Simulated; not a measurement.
# Ir4Ga4, r2SCAN +U: a self-consistent calculation at fixed positions

Program: an electronic-structure code (development build), plane waves with its own PAW datasets. The cell is strained, with displaced atoms. It was generated, and needn't be a real material.

## Input

Lengths are in Å, energies in eV and positions fractional. Keys for the starting density, mixing and convergence are left out.

```yaml
crystal:
  lattice:
    - [6.091704, -0.002481, -0.009363]
    - [-0.002481, 6.114956, -0.010585]
    - [-0.004682, -0.005292, 3.045533]
  atoms:
    - { symbol: Ir, position: [0.276747, 0.252493, 0.511965], spin: 1.0 }
    - { symbol: Ir, position: [0.267729, 0.746205, 0.474643], spin: -1.0 }
    - { symbol: Ir, position: [0.721979, 0.248241, 0.530497], spin: 1.0 }
    - { symbol: Ir, position: [0.735069, 0.714296, 0.539226], spin: -1.0 }
    - { symbol: Ga, position: [0.971122, 0.014252, 0.989429] }
    - { symbol: Ga, position: [0.010695, 0.492112, 0.022462] }
    - { symbol: Ga, position: [0.508548, 0.00869, 0.062848] }
    - { symbol: Ga, position: [0.502379, 0.432799, 0.935734] }
kpoints:
  mp_grid: { grid: [3, 3, 6], shift: [0.0, 0.5, 0.5] }
magnetization:
  spin_polarized: true
scf:
  occupations: { method: fermi_dirac, width: 0.0275 }
hamiltonian:
  pseudopotentials: { kind: paw }
  xc: r2scan
  hubbard:
    projectors: all-electron-ortho-atomic
    sites: [{ species: Ir, l: d, u_eff: 1.31 }]
basis:
  ecutwfc: 500
```

## Result

- Free energy: -62952.3768 eV per cell, -7869.0471 eV per atom (its zero depends on the PAW datasets)
- Energy extrapolated to zero smearing: -62952.3724 eV per cell
- Valence electrons: 120
- k-points at the start of the run: 27
- Spin: collinear
- Total spin moment of the cell: about 0.5 μB

Electrons near each atom are the smooth valence density's integral over a sphere (radii in Å: Ir 1.40, Ga 1.40). The spheres may overlap, only waves up to 11 Å⁻¹ are summed, and the values aren't ionic charges. The spin moments are the program's own, from other spheres that don't overlap.

| Atom | Electrons | Spin moment, μB |
|---|---|---|
| Ir 1 | 16.44 | 0.15 |
| Ir 2 | 15.97 | -0.02 |
| Ir 3 | 16.60 | 0.15 |
| Ir 4 | 16.07 | 0.01 |
| Ga 5 | 12.14 | 0.01 |
| Ga 6 | 12.28 | 0.01 |
| Ga 7 | 12.65 | 0.01 |
| Ga 8 | 13.41 | 0.00 |

Long-wave Fourier components of the smooth valence density, as its integral over the cell times exp(-iG·r), in electrons:

| h k l | d, Å | Re | Im |
|---|---|---|---|
| 0 1 0 | 6.115 | -2.77 | -7.37 |
| 1 0 0 | 6.092 | -8.36 | 2.10 |
| 1 -1 0 | 4.317 | -1.30 | -4.54 |
| 1 1 0 | 4.314 | -0.25 | 6.16 |
| 0 2 0 | 3.058 | -6.51 | 0.33 |
| 2 0 0 | 3.046 | -3.22 | 0.98 |
| 0 0 1 | 3.046 | -5.00 | 3.02 |
| 1 -2 0 | 2.733 | 3.21 | 8.15 |
| 1 2 0 | 2.732 | 11.8 | -3.43 |
| 0 1 -1 | 2.730 | 0.02 | 0.74 |
| 1 0 -1 | 2.727 | 10.8 | 2.99 |
| 2 -1 0 | 2.727 | 2.85 | 9.31 |
| 2 1 0 | 2.725 | 1.98 | -1.78 |
| 0 1 1 | 2.722 | 5.89 | -9.43 |

This state isn't known to be the ground state.
